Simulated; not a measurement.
# KAg2S4Hg, PBE: a self-consistent calculation at fixed positions

Program: an electronic-structure code (development build), plane waves with its own PAW datasets. The cell is a known structure type with other elements put in, then strained and with its atoms displaced. It was generated, and needn't be a real material.

## Input

Lengths are in Å, energies in eV and positions fractional. Keys for the starting density, mixing and convergence are left out.

```yaml
crystal:
  lattice:
    - [-3.299825, 3.616989, 4.199106]
    - [3.514991, -3.428091, 4.220542]
    - [3.295499, 3.423765, -4.044952]
  atoms:
    - { symbol: K, position: [0.991276, 0.002618, 0.998756] }
    - { symbol: Ag, position: [0.757641, 0.242397, 0.504174] }
    - { symbol: Ag, position: [0.240733, 0.751812, 0.49406] }
    - { symbol: S, position: [0.845716, 0.451542, 0.993694] }
    - { symbol: S, position: [0.54549, 0.538817, 0.391125] }
    - { symbol: S, position: [0.438636, 0.847682, 0.96607] }
    - { symbol: S, position: [0.154852, 0.145592, 0.610747] }
    - { symbol: Hg, position: [0.511316, 0.506662, 0.999936] }
kpoints:
  mp_grid: { grid: [3, 4, 4], shift: [0.5, 0.5, 0.5] }
magnetization:
  spin_polarized: false
scf:
  occupations: { method: fermi_dirac }
  lower_state_search: "off"
hamiltonian:
  pseudopotentials: { kind: paw }
  xc: pbe
basis:
  ecutwfc: 420
```

## Result

- Free energy: -34140.3967 eV per cell, -4267.5496 eV per atom (its zero depends on the PAW datasets)
- Energy extrapolated to zero smearing: -34140.2821 eV per cell
- Valence electrons: 91
- k-points at the start of the run: 24
- Spin: not polarised

Electrons near each atom are the smooth valence density's integral over a sphere (radii in Å: K 1.40, Ag 1.40, S 1.32, Hg 1.40). The spheres may overlap, only waves up to 11 Å⁻¹ are summed, and the values aren't ionic charges.

| Atom | Electrons |
|---|---|
| K 1 | 7.83 |
| Ag 2 | 17.87 |
| Ag 3 | 17.93 |
| S 4 | 5.35 |
| S 5 | 5.28 |
| S 6 | 5.25 |
| S 7 | 5.24 |
| Hg 8 | 18.98 |

Long-wave Fourier components of the smooth valence density, as its integral over the cell times exp(-iG·r), in electrons:

| h k l | d, Å | Re | Im |
|---|---|---|---|
| 1 0 0 | 5.517 | -11.6 | 1.16 |
| 0 1 0 | 5.426 | -12.2 | 0.44 |
| 0 1 -1 | 5.281 | -14.5 | -0.26 |
| 1 0 -1 | 5.160 | -13.9 | 1.87 |
| 1 -1 0 | 4.898 | -6.89 | -0.35 |
| 0 0 1 | 4.884 | -6.69 | 1.06 |
| 1 1 -1 | 4.203 | -14.5 | -2.00 |
| 1 -1 1 | 3.518 | 36.6 | -0.89 |
| 1 -1 -1 | 3.402 | 36.7 | 0.07 |
| 1 1 0 | 3.298 | 45.6 | -10.9 |
| 0 2 -1 | 3.199 | 44.2 | 9.19 |
| 2 0 -1 | 3.180 | 43.9 | 8.47 |
| 1 1 -2 | 3.084 | 42.2 | -9.60 |
| 1 0 1 | 2.988 | -7.66 | 5.47 |

This state isn't known to be the ground state.
